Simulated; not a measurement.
# Hg2Cl2, PBE with spin-orbit coupling: a self-consistent calculation at fixed positions

Program: an electronic-structure code (development build), plane waves with its own PAW datasets. The cell is strained, with displaced atoms. It was generated, and needn't be a real material.

## Input

Lengths are in Å, energies in eV and positions fractional. Keys for the starting density, mixing and convergence are left out.

```yaml
crystal:
  lattice:
    - [0.062572, 4.299643, -0.038781]
    - [4.49671, 0.062572, -0.124354]
    - [2.431126, 2.22835, -5.56162]
  atoms:
    - { symbol: Hg, position: [0.077948, 0.076242, 0.783923] }
    - { symbol: Hg, position: [0.950466, 0.886256, 0.221047] }
    - { symbol: Cl, position: [0.391101, 0.293567, 0.36279] }
    - { symbol: Cl, position: [0.63758, 0.685235, 0.661931] }
kpoints:
  mp_grid: { grid: [5, 5, 4], shift: [0.0, 0.5, 0.5] }
magnetization:
  noncollinear: true
  spin_orbit: true
scf:
  occupations: { method: cold, width: 0.0248 }
hamiltonian:
  pseudopotentials: { kind: paw_fr }
  xc: pbe
basis:
  ecutwfc: 420
```

## Result

- Free energy: -29868.7282 eV per cell, -7467.1820 eV per atom (its zero depends on the PAW datasets)
- Energy extrapolated to zero smearing: -29868.7282 eV per cell
- Valence electrons: 54
- k-points at the start of the run: 50
- Spin: spinor wavefunctions, with every site's spin moment under 0.01 μB

Electrons near each atom are the smooth valence density's integral over a sphere (radii in Å: Hg 1.40, Cl 1.28). The spheres may overlap, only waves up to 11 Å⁻¹ are summed, and the values aren't ionic charges.

| Atom | Electrons |
|---|---|
| Hg 1 | 18.66 |
| Hg 2 | 18.61 |
| Cl 3 | 6.25 |
| Cl 4 | 6.21 |

Long-wave Fourier components of the smooth valence density, as the integral over the cell of the density times exp(-iG·r), in electrons:

| h k l | d, Å | Re | Im |
|---|---|---|---|
| 0 0 1 | 5.473 | 0.05 | 0.42 |
| 0 1 1 | 4.237 | 16.4 | 2.31 |
| 0 1 0 | 4.077 | 21.8 | 2.74 |
| 1 0 1 | 4.023 | 15.6 | -1.57 |
| 1 0 0 | 3.978 | 20.8 | -1.85 |
| 1 1 1 | 3.149 | 31.4 | -0.43 |
| 1 -1 0 | 3.063 | 30.8 | -6.13 |
| 0 1 2 | 2.911 | -6.34 | -1.75 |
| 1 0 2 | 2.804 | -10.8 | 0.60 |
| 1 1 2 | 2.791 | -8.52 | 0.83 |
| 1 0 -1 | 2.759 | 1.63 | 0.26 |
| 0 1 -1 | 2.759 | -2.94 | -0.32 |
| 0 0 2 | 2.737 | -22.9 | 0.94 |
| 1 -1 -1 | 2.702 | 7.57 | -1.59 |

This state isn't known to be the ground state.
